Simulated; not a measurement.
# Ho2Li6, revPBE: a self-consistent calculation at fixed positions

Program: an electronic-structure code (development build), plane waves with its own PAW datasets. The cell is a known structure type with other elements put in, at an estimated volume. It was generated, and needn't be a real material.

## Input

Lengths are in Å, energies in eV and positions fractional. Keys for the starting density, mixing and convergence are left out.

```yaml
crystal:
  lattice:
    - [2.231713, 3.865437, 0.0]
    - [-2.231713, 3.865437, 0.0]
    - [0.0, 0.0, 7.933467]
  atoms:
    - { symbol: Ho, position: [0.3333, 0.3334, 0.25] }
    - { symbol: Ho, position: [0.6666, 0.6667, 0.75] }
    - { symbol: Li, position: [0.0, 0.0, 0.25] }
    - { symbol: Li, position: [0.0, 0.0, 0.75] }
    - { symbol: Li, position: [0.3333, 0.3334, 0.583] }
    - { symbol: Li, position: [0.6666, 0.6667, 0.083] }
    - { symbol: Li, position: [0.3333, 0.3334, 0.917] }
    - { symbol: Li, position: [0.6667, 0.6667, 0.417] }
kpoints:
  mp_grid: { grid: [5, 5, 3], shift: [0.0, 0.0, 0.5] }
magnetization:
  spin_polarized: false
scf:
  occupations: { method: fermi_dirac }
  lower_state_search: "off"
hamiltonian:
  pseudopotentials: { kind: paw }
  xc: revpbe
basis:
  ecutwfc: 420
```

## Result

- Free energy: -23876.3082 eV per cell, -2984.5385 eV per atom (its zero depends on the PAW datasets)
- Energy extrapolated to zero smearing: -23875.5994 eV per cell
- Valence electrons: 60
- k-points at the start of the run: 38
- Spin: not polarised

Electrons near each atom are the smooth valence density's integral over a sphere (radii in Å: Ho 1.40, Li 1.40). The spheres may overlap, only waves up to 11 Å⁻¹ are summed, and the values aren't ionic charges.

| Atom | Electrons |
|---|---|
| Ho 1 | 19.13 |
| Ho 2 | 19.13 |
| Li 3 | 2.90 |
| Li 4 | 2.90 |
| Li 5 | 2.90 |
| Li 6 | 2.90 |
| Li 7 | 2.90 |
| Li 8 | 2.90 |

Long-wave Fourier components of the smooth valence density, as its integral over the cell times exp(-iG·r), in electrons:

| h k l | d, Å | Re | Im |
|---|---|---|---|
| 0 0 2 | 3.967 | -31.8 | 0.00 |
| 0 1 0 | 3.865 | -15.7 | 0.01 |
| 1 0 0 | 3.865 | -15.7 | -0.01 |
| 1 1 0 | 3.865 | -15.7 | 0.00 |
| 0 1 1 | 3.475 | -22.1 | 0.01 |
| 0 1 -1 | 3.475 | 22.1 | -0.01 |
| 1 0 1 | 3.475 | -22.1 | -0.01 |
| 1 0 -1 | 3.475 | 22.1 | 0.01 |
| 1 1 1 | 3.475 | 22.1 | 0.00 |
| 1 1 -1 | 3.475 | -22.1 | 0.00 |
| 0 1 2 | 2.768 | 7.84 | 0.00 |
| 0 1 -2 | 2.768 | 7.84 | 0.00 |
| 1 0 2 | 2.768 | 7.84 | 0.00 |
| 1 0 -2 | 2.768 | 7.84 | 0.00 |

This state isn't known to be the ground state.
